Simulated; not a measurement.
# Na2V2F4O4, r2SCAN: a self-consistent calculation at fixed positions

Program: an electronic-structure code (development build), plane waves with its own PAW datasets. The cell matches entry 1000373 of the Crystallography Open Database, at 1.000 times its volume per atom.

## Input

Lengths are in Å, energies in eV and positions fractional. Keys for the starting density, mixing and convergence are left out.

```yaml
crystal:
  lattice:
    - [6.399, 0.0, 0.0]
    - [0.0, 3.59, 0.0]
    - [-2.50369, 0.0, 6.772]
  atoms:
    - { symbol: Na, position: [0.6349, 0.7429, 0.2086] }
    - { symbol: Na, position: [0.3651, 0.2429, 0.7914] }
    - { symbol: V, position: [0.1387, 0.25, 0.2157] }
    - { symbol: V, position: [0.8613, 0.75, 0.7843] }
    - { symbol: F, position: [0.6214, 0.7366, 0.8816] }
    - { symbol: F, position: [0.3786, 0.2366, 0.1184] }
    - { symbol: F, position: [0.1391, 0.7272, 0.7577] }
    - { symbol: F, position: [0.8609, 0.2272, 0.2423] }
    - { symbol: O, position: [0.9052, 0.2321, 0.8573] }
    - { symbol: O, position: [0.0948, 0.7321, 0.1427] }
    - { symbol: O, position: [0.7135, 0.7521, 0.5572] }
    - { symbol: O, position: [0.2865, 0.2521, 0.4428] }
kpoints:
  mp_grid: { grid: [3, 5, 3], shift: [0.0, 0.5, 0.5] }
magnetization:
  spin_polarized: false
scf:
  occupations: { method: fermi_dirac }
  lower_state_search: "off"
hamiltonian:
  pseudopotentials: { kind: paw }
  xc: r2scan
basis:
  ecutwfc: 500
```

## Result

- Free energy: -14336.4565 eV per cell, -1194.7047 eV per atom (its zero depends on the PAW datasets)
- Energy extrapolated to zero smearing: -14336.4564 eV per cell
- Valence electrons: 96
- k-points at the start of the run: 15
- Spin: not polarised

Electrons near each atom are the smooth valence density's integral over a sphere (radii in Å: Na 1.40, V 1.40, F 0.96, O 0.95). The spheres may overlap, only waves up to 11 Å⁻¹ are summed, and the values aren't ionic charges.

| Atom | Electrons |
|---|---|
| Na 1 | 8.36 |
| Na 2 | 8.36 |
| V 3 | 14.29 |
| V 4 | 14.29 |
| F 5 | 6.76 |
| F 6 | 6.76 |
| F 7 | 6.76 |
| F 8 | 6.76 |
| O 9 | 5.74 |
| O 10 | 5.74 |
| O 11 | 5.73 |
| O 12 | 5.73 |

Long-wave Fourier components of the smooth valence density, as its integral over the cell times exp(-iG·r), in electrons:

| h k l | d, Å | Re | Im |
|---|---|---|---|
| 0 0 1 | 6.772 | 16.1 | 0.00 |
| 1 0 0 | 6.002 | 9.35 | 0.00 |
| 1 0 -1 | 5.547 | 11.3 | 0.00 |
| 1 0 1 | 3.874 | -6.44 | 0.00 |
| 1 0 -2 | 3.517 | -7.30 | 0.00 |
| 0 0 2 | 3.386 | -33.5 | 0.00 |
| 2 0 -1 | 3.183 | 24.9 | 0.00 |
| 0 1 1 | 3.172 | -18.0 | -0.78 |
| 0 1 -1 | 3.172 | 18.0 | 0.78 |
| 1 1 0 | 3.081 | -25.5 | 0.85 |
| 1 -1 0 | 3.081 | 25.5 | 0.85 |
| 1 1 -1 | 3.014 | 14.7 | -0.01 |
| 1 -1 -1 | 3.014 | -14.7 | -0.01 |
| 2 0 0 | 3.001 | -10.6 | 0.00 |

This state isn't known to be the ground state.
